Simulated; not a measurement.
# TeAg2W3S6, a composed functional: a self-consistent calculation at fixed positions

Program: an electronic-structure code (development build), plane waves with its own PAW datasets. The cell is a known structure type with other elements put in, at an estimated volume. It was generated, and needn't be a real material.

## Input

Lengths are in Å, energies in eV and positions fractional. Keys for the starting density, mixing and convergence are left out.

```yaml
crystal:
  lattice:
    - [2.831289, 4.903936, 0.0]
    - [-2.831289, 4.903936, 0.0]
    - [0.0, 0.0, 8.210212]
  atoms:
    - { symbol: Te, position: [0.0, 0.0, 0.0] }
    - { symbol: Ag, position: [0.3333, 0.3334, 0.0] }
    - { symbol: Ag, position: [0.6667, 0.6666, 0.0] }
    - { symbol: W, position: [0.3409, 0.6591, 0.5] }
    - { symbol: W, position: [0.6591, 0.0, 0.5] }
    - { symbol: W, position: [0.0, 0.3409, 0.5] }
    - { symbol: S, position: [0.6667, 0.6666, 0.3153] }
    - { symbol: S, position: [0.6666, 0.6667, 0.6847] }
    - { symbol: S, position: [0.3333, 0.3334, 0.3153] }
    - { symbol: S, position: [0.3333, 0.3333, 0.6847] }
    - { symbol: S, position: [0.0, 0.0, 0.3254] }
    - { symbol: S, position: [0.0, 0.0, 0.6746] }
kpoints:
  mp_grid: { grid: [4, 4, 3], shift: [0.0, 0.0, 0.0] }
magnetization:
  spin_polarized: false
scf:
  occupations: { method: methfessel_paxton, width: 0.0189 }
  lower_state_search: "off"
hamiltonian:
  pseudopotentials: { kind: paw }
  xc:
    exchange: { pbe: { weight: 1.0, kappa: 1.289, mu: 0.2151 } }
    correlation: pbesol
basis:
  ecutwfc: 420
```

## Result

- Free energy: -58845.9548 eV per cell, -4903.8296 eV per atom (its zero depends on the PAW datasets)
- Energy extrapolated to zero smearing: -58845.9545 eV per cell
- Valence electrons: 132
- k-points at the start of the run: 17
- Spin: not polarised

Electrons near each atom are the smooth valence density's integral over a sphere (radii in Å: Te 1.40, Ag 1.40, W 1.40, S 1.32). The spheres may overlap, only waves up to 11 Å⁻¹ are summed, and the values aren't ionic charges.

| Atom | Electrons |
|---|---|
| Te 1 | 14.05 |
| Ag 2 | 17.93 |
| Ag 3 | 17.93 |
| W 4 | 12.71 |
| W 5 | 12.71 |
| W 6 | 12.71 |
| S 7 | 5.62 |
| S 8 | 5.62 |
| S 9 | 5.62 |
| S 10 | 5.62 |
| S 11 | 5.64 |
| S 12 | 5.64 |

Long-wave Fourier components of the smooth valence density, as its integral over the cell times exp(-iG·r), in electrons:

| h k l | d, Å | Re | Im |
|---|---|---|---|
| 0 0 1 | 8.210 | -0.97 | 0.00 |
| 0 1 0 | 4.904 | -4.21 | 0.00 |
| 1 0 0 | 4.904 | -4.19 | 0.00 |
| 1 1 0 | 4.904 | -4.19 | 0.00 |
| 0 1 1 | 4.210 | -3.01 | 0.00 |
| 0 1 -1 | 4.210 | -3.01 | 0.00 |
| 1 0 1 | 4.210 | -3.00 | 0.00 |
| 1 0 -1 | 4.210 | -3.00 | 0.00 |
| 1 1 1 | 4.210 | -3.00 | 0.00 |
| 1 1 -1 | 4.210 | -3.00 | 0.00 |
| 0 0 2 | 4.105 | 56.0 | 0.00 |
| 0 1 2 | 3.148 | -3.35 | 0.00 |
| 0 1 -2 | 3.148 | -3.35 | 0.00 |
| 1 0 2 | 3.148 | -3.33 | 0.00 |

This state isn't known to be the ground state.
